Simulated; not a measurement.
# PrSi2Os2, PBE: a self-consistent calculation at fixed positions

Program: an electronic-structure code (development build), plane waves with its own PAW datasets. The cell matches entry 1533059 of the Crystallography Open Database, at 1.034 times its volume per atom.

## Input

Lengths are in Å, energies in eV and positions fractional. Keys for the starting density, mixing and convergence are left out.

```yaml
crystal:
  lattice:
    - [-2.10714979, 2.10714979, 5.00573205]
    - [2.10714979, -2.10714979, 5.00573205]
    - [2.10714979, 2.10714979, -5.00573205]
  atoms:
    - { symbol: Pr, position: [0.0, 0.0, 0.0] }
    - { symbol: Si, position: [0.3697, 0.3697, 0.0] }
    - { symbol: Si, position: [0.6303, 0.6303, 0.0] }
    - { symbol: Os, position: [0.75, 0.25, 0.5] }
    - { symbol: Os, position: [0.25, 0.75, 0.5] }
kpoints:
  mp_grid: { grid: [5, 5, 6], shift: [0.0, 0.0, 0.5] }
magnetization:
  spin_polarized: true
scf:
  occupations: { method: gaussian, width: 0.0267 }
hamiltonian:
  pseudopotentials: { kind: paw }
  xc: pbe
basis:
  ecutwfc: 420
```

## Result

- Free energy: -30978.6992 eV per cell, -6195.7398 eV per atom (its zero depends on the PAW datasets)
- Energy extrapolated to zero smearing: -30978.6981 eV per cell
- Valence electrons: 53
- k-points at the start of the run: 45
- Spin: collinear
- Total spin moment of the cell: about 2.0 μB

Electrons near each atom are the smooth valence density's integral over a sphere (radii in Å: Pr 1.40, Si 1.40, Os 1.40). The spheres may overlap, only waves up to 11 Å⁻¹ are summed, and the values aren't ionic charges. The spin moments are the program's own, from other spheres that don't overlap.

| Atom | Electrons | Spin moment, μB |
|---|---|---|
| Pr 1 | 10.42 | 2.04 |
| Si 2 | 3.95 | 0.00 |
| Si 3 | 3.95 | 0.00 |
| Os 4 | 15.04 | -0.09 |
| Os 5 | 15.04 | -0.09 |

Long-wave Fourier components of the smooth valence density, as its integral over the cell times exp(-iG·r), in electrons:

| h k l | d, Å | Re | Im |
|---|---|---|---|
| 1 1 -1 | 5.006 | -17.0 | 0.00 |
| 0 1 0 | 3.884 | 5.04 | 0.00 |
| 0 1 -1 | 3.884 | 5.04 | 0.00 |
| 1 0 0 | 3.884 | 5.04 | 0.00 |
| 1 0 -1 | 3.884 | 5.04 | 0.00 |
| 0 0 1 | 2.980 | -10.4 | 0.00 |
| 1 -1 0 | 2.980 | -10.4 | 0.00 |
| 1 2 -2 | 2.616 | 5.57 | 0.00 |
| 1 2 -1 | 2.616 | 5.56 | 0.00 |
| 2 1 -2 | 2.616 | 5.57 | 0.00 |
| 2 1 -1 | 2.616 | 5.56 | 0.00 |
| 0 2 -1 | 2.561 | 19.2 | 0.00 |
| 1 1 0 | 2.561 | 19.2 | 0.00 |
| 1 1 -2 | 2.561 | 19.2 | 0.00 |

This state isn't known to be the ground state. An open f shell has many self-consistent states, and a run often ends in a higher one.
